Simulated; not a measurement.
# PbTiO3, r2SCAN: a self-consistent calculation at fixed positions

Program: an electronic-structure code (development build), plane waves with its own PAW datasets. The cell matches entry 2107521 of the Crystallography Open Database, at 1.015 times its volume per atom.

## Input

Lengths are in Å, energies in eV and positions fractional. Keys for the starting density, mixing and convergence are left out.

```yaml
crystal:
  lattice:
    - [3.9184813, 0.0, 0.0]
    - [0.0, 3.9184813, 0.0]
    - [0.0, 0.0, 4.17042099]
  atoms:
    - { symbol: Pb, position: [0.0, 0.0, 0.0] }
    - { symbol: Ti, position: [0.5, 0.5, 0.5382] }
    - { symbol: O, position: [0.5, 0.5, 0.113] }
    - { symbol: O, position: [0.5, 0.0, 0.615] }
    - { symbol: O, position: [0.0, 0.5, 0.615] }
kpoints:
  mp_grid: { grid: [5, 5, 4], shift: [0.0, 0.0, 0.0] }
magnetization:
  spin_polarized: false
scf:
  occupations: { method: fermi_dirac }
  lower_state_search: "off"
hamiltonian:
  pseudopotentials: { kind: paw }
  xc: r2scan
basis:
  ecutwfc: 500
```

## Result

- Free energy: -16135.8832 eV per cell, -3227.1766 eV per atom (its zero depends on the PAW datasets)
- Energy extrapolated to zero smearing: -16135.8832 eV per cell
- Valence electrons: 44
- k-points at the start of the run: 18
- Spin: not polarised

Electrons near each atom are the smooth valence density's integral over a sphere (radii in Å: Pb 1.40, Ti 1.40, O 0.95). The spheres may overlap, only waves up to 11 Å⁻¹ are summed, and the values aren't ionic charges.

| Atom | Electrons |
|---|---|
| Pb 1 | 11.80 |
| Ti 2 | 11.93 |
| O 3 | 5.72 |
| O 4 | 5.74 |
| O 5 | 5.74 |

Long-wave Fourier components of the smooth valence density, as its integral over the cell times exp(-iG·r), in electrons:

| h k l | d, Å | Re | Im |
|---|---|---|---|
| 0 0 1 | 4.170 | -2.77 | 5.54 |
| 0 1 0 | 3.918 | -4.32 | 0.00 |
| 1 0 0 | 3.918 | -4.32 | 0.00 |
| 0 1 1 | 2.856 | 10.4 | 1.21 |
| 0 1 -1 | 2.856 | 10.4 | -1.21 |
| 1 0 1 | 2.856 | 10.4 | 1.21 |
| 1 0 -1 | 2.856 | 10.4 | -1.21 |
| 1 1 0 | 2.771 | 9.24 | 0.00 |
| 1 -1 0 | 2.771 | 9.24 | 0.00 |
| 1 1 1 | 2.308 | 8.16 | -5.91 |
| 1 1 -1 | 2.308 | 8.16 | 5.91 |
| 1 -1 1 | 2.308 | 8.16 | -5.91 |
| 1 -1 -1 | 2.308 | 8.16 | 5.91 |
| 0 0 2 | 2.085 | 10.3 | -12.0 |

This state isn't known to be the ground state.
